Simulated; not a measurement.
# Pa, LDA: a self-consistent calculation at fixed positions

Program: an electronic-structure code (development build), plane waves with its own PAW datasets. The cell is a known structure type with other elements put in, at an estimated volume. It was generated, and needn't be a real material.

## Input

Lengths are in Å, energies in eV and positions fractional. Keys for the starting density, mixing and convergence are left out.

```yaml
crystal:
  lattice:
    - [0.0, 2.331513, 2.331513]
    - [2.331513, 0.0, 2.331513]
    - [2.331513, 2.331513, 0.0]
  atoms:
    - { symbol: Pa, position: [0.0, 0.0, 0.0] }
kpoints:
  mp_grid: { grid: [7, 7, 7], shift: [0.0, 0.0, 0.0] }
magnetization:
  spin_polarized: false
scf:
  occupations: { method: cold, width: 0.2312 }
  lower_state_search: "off"
hamiltonian:
  pseudopotentials: { kind: paw }
  xc: lda
basis:
  ecutwfc: 420
```

## Result

- Free energy: -13278.7421 eV per cell, -13278.7421 eV per atom (its zero depends on the PAW datasets)
- Energy extrapolated to zero smearing: -13278.7349 eV per cell
- Valence electrons: 13
- k-points at the start of the run: 20
- Spin: not polarised

Electrons near each atom are the smooth valence density's integral over a sphere (radii in Å: Pa 1.40). The spheres may overlap, only waves up to 11 Å⁻¹ are summed, and the values aren't ionic charges.

| Atom | Electrons |
|---|---|
| Pa 1 | 9.98 |

Long-wave Fourier components of the smooth valence density, as its integral over the cell times exp(-iG·r), in electrons:

| h k l | d, Å | Re | Im |
|---|---|---|---|
| 0 0 1 | 2.692 | 3.75 | 0.00 |
| 0 1 0 | 2.692 | 3.75 | 0.00 |
| 1 0 0 | 2.692 | 3.75 | 0.00 |
| 1 1 1 | 2.692 | 3.75 | 0.00 |
| 0 1 1 | 2.332 | 2.62 | 0.00 |
| 1 0 1 | 2.332 | 2.62 | 0.00 |
| 1 1 0 | 2.332 | 2.62 | 0.00 |
| 0 1 -1 | 1.649 | 0.66 | 0.00 |
| 1 0 -1 | 1.649 | 0.66 | 0.00 |
| 1 1 2 | 1.649 | 0.66 | 0.00 |
| 1 -1 0 | 1.649 | 0.66 | 0.00 |
| 1 2 1 | 1.649 | 0.66 | 0.00 |
| 2 1 1 | 1.649 | 0.66 | 0.00 |
| 0 1 2 | 1.406 | 0.03 | 0.00 |

This state isn't known to be the ground state.
